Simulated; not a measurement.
# Se4Nb2Na2, PBE: a self-consistent calculation at fixed positions

Program: an electronic-structure code (development build), plane waves with its own PAW datasets. The cell is strained, with displaced atoms. It was generated, and needn't be a real material.

## Input

Lengths are in Å, energies in eV and positions fractional. Keys for the starting density, mixing and convergence are left out.

```yaml
crystal:
  lattice:
    - [1.857381, 3.110544, -0.01448]
    - [-1.734388, 3.039534, -0.068041]
    - [0.236771, -0.210611, 15.550875]
  atoms:
    - { symbol: Se, position: [0.323483, 0.347913, 0.138754] }
    - { symbol: Se, position: [0.643058, 0.677418, 0.644593] }
    - { symbol: Se, position: [0.313101, 0.343579, 0.368772] }
    - { symbol: Se, position: [0.633496, 0.711919, 0.852363] }
    - { symbol: Nb, position: [0.046021, 0.98612, 0.247948], spin: 1, spin_axis: [0.8447, -0.53108, -0.06654] }
    - { symbol: Nb, position: [0.967471, 0.008306, 0.7514], spin: 1, spin_axis: [-0.47137, -0.81551, -0.3358] }
    - { symbol: Na, position: [0.9848, 0.00961, 0.004292] }
    - { symbol: Na, position: [0.020891, 0.963081, 0.497128] }
kpoints:
  mp_grid: { grid: [6, 6, 2], shift: [0.0, 0.5, 0.5] }
magnetization:
  noncollinear: true
  spin_orbit: false
scf:
  occupations: { method: fermi_dirac, width: 0.0792 }
hamiltonian:
  pseudopotentials: { kind: paw }
  xc: pbe
basis:
  ecutwfc: 420
```

## Result

- Free energy: -33961.1344 eV per cell, -4245.1418 eV per atom (its zero depends on the PAW datasets)
- Energy extrapolated to zero smearing: -33961.1285 eV per cell
- Valence electrons: 108
- k-points at the start of the run: 36
- Spin: spinor wavefunctions, with every site's spin moment under 0.01 μB

Electrons near each atom are the smooth valence density's integral over a sphere (radii in Å: Se 1.40, Nb 1.40, Na 1.40). The spheres may overlap, only waves up to 11 Å⁻¹ are summed, and the values aren't ionic charges.

| Atom | Electrons |
|---|---|
| Se 1 | 15.18 |
| Se 2 | 15.18 |
| Se 3 | 15.09 |
| Se 4 | 15.25 |
| Nb 5 | 11.17 |
| Nb 6 | 11.37 |
| Na 7 | 8.26 |
| Na 8 | 8.32 |

Long-wave Fourier components of the smooth valence density, as its integral over the cell times exp(-iG·r), in electrons:

| h k l | d, Å | Re | Im |
|---|---|---|---|
| 0 0 1 | 15.541 | -0.53 | 1.02 |
| 0 0 2 | 7.771 | -18.1 | -0.20 |
| 0 0 3 | 5.180 | -2.08 | -6.17 |
| 0 0 4 | 3.885 | -14.5 | 1.37 |
| 1 0 0 | 3.155 | 3.40 | -4.07 |
| 0 0 5 | 3.108 | 4.15 | -3.86 |
| 1 0 1 | 3.099 | -32.4 | -2.92 |
| 1 0 -1 | 3.084 | 31.6 | 6.25 |
| 1 1 0 | 3.072 | 4.62 | 0.39 |
| 0 1 0 | 3.046 | 6.94 | 3.83 |
| 1 1 -1 | 3.030 | -26.6 | 0.65 |
| 0 1 -1 | 3.012 | 30.5 | -4.36 |
| 1 1 1 | 2.998 | 26.7 | -0.18 |
| 0 1 1 | 2.966 | -26.6 | 1.98 |

This state isn't known to be the ground state.
